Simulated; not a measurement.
# O6B2Tl6, r2SCAN: a self-consistent calculation at fixed positions

Program: an electronic-structure code (development build), plane waves with its own PAW datasets. The cell is disordered. It was generated, and needn't be a real material.

## Input

Lengths are in Å, energies in eV and positions fractional. Keys for the starting density, mixing and convergence are left out.

```yaml
crystal:
  lattice:
    - [7.940189, -0.035226, -0.638322]
    - [0.298647, 5.958621, -0.940223]
    - [1.420261, -0.425817, 5.910805]
  atoms:
    - { symbol: O, position: [0.155001, 0.328142, 0.519831] }
    - { symbol: O, position: [0.05956, 0.260313, 0.842584] }
    - { symbol: O, position: [0.130134, 0.396415, 0.161588] }
    - { symbol: O, position: [0.717631, 0.388543, 0.591481] }
    - { symbol: O, position: [0.259699, 0.067388, 0.101826] }
    - { symbol: O, position: [0.454243, 0.819941, 0.900444] }
    - { symbol: B, position: [0.191992, 0.90491, 0.763976] }
    - { symbol: B, position: [0.013271, 0.647355, 0.478204] }
    - { symbol: Tl, position: [0.811756, 0.974052, 0.825608] }
    - { symbol: Tl, position: [0.384053, 0.381322, 0.813085] }
    - { symbol: Tl, position: [0.35887, 0.700995, 0.319356] }
    - { symbol: Tl, position: [0.940343, 0.053273, 0.316822] }
    - { symbol: Tl, position: [0.538938, 0.168608, 0.284701] }
    - { symbol: Tl, position: [0.790008, 0.544536, 0.090537] }
kpoints:
  mp_grid: { grid: [3, 3, 3], shift: [0.0, 0.0, 0.0] }
magnetization:
  spin_polarized: false
scf:
  occupations: { method: fermi_dirac }
  lower_state_search: "off"
hamiltonian:
  pseudopotentials: { kind: paw }
  xc: r2scan
basis:
  ecutwfc: 500
```

## Result

- Free energy: -72450.8334 eV per cell, -5175.0595 eV per atom (its zero depends on the PAW datasets)
- Energy extrapolated to zero smearing: -72450.7710 eV per cell
- Valence electrons: 120
- k-points at the start of the run: 14
- Spin: not polarised

Electrons near each atom are the smooth valence density's integral over a sphere (radii in Å: O 0.95, B 1.15, Tl 1.40). The spheres may overlap, only waves up to 11 Å⁻¹ are summed, and the values aren't ionic charges.

| Atom | Electrons |
|---|---|
| O 1 | 5.29 |
| O 2 | 5.32 |
| O 3 | 5.31 |
| O 4 | 5.37 |
| O 5 | 5.30 |
| O 6 | 5.32 |
| B 7 | 1.89 |
| B 8 | 1.95 |
| Tl 9 | 11.18 |
| Tl 10 | 11.13 |
| Tl 11 | 11.16 |
| Tl 12 | 11.15 |
| Tl 13 | 11.17 |
| Tl 14 | 11.13 |

Long-wave Fourier components of the smooth valence density, as the integral over the cell of the density times exp(-iG·r), in electrons:

| h k l | d, Å | Re | Im |
|---|---|---|---|
| 1 0 0 | 7.836 | -0.20 | -3.09 |
| 0 1 0 | 5.882 | 0.64 | -16.9 |
| 0 0 1 | 5.872 | 9.43 | -10.5 |
| 1 0 1 | 5.140 | -4.76 | 2.49 |
| 1 1 0 | 4.929 | 3.26 | -0.24 |
| 0 1 -1 | 4.706 | -1.50 | 5.89 |
| 1 -1 0 | 4.507 | 7.83 | 11.6 |
| 1 0 -1 | 4.356 | 0.89 | 1.61 |
| 1 -1 1 | 4.151 | -0.55 | 11.0 |
| 1 1 -1 | 3.927 | -6.63 | -5.96 |
| 2 0 0 | 3.918 | -4.04 | 16.0 |
| 0 1 1 | 3.762 | 3.60 | 0.86 |
| 1 1 1 | 3.639 | -18.0 | -8.86 |
| 2 0 1 | 3.551 | -7.92 | 1.97 |

This state isn't known to be the ground state.
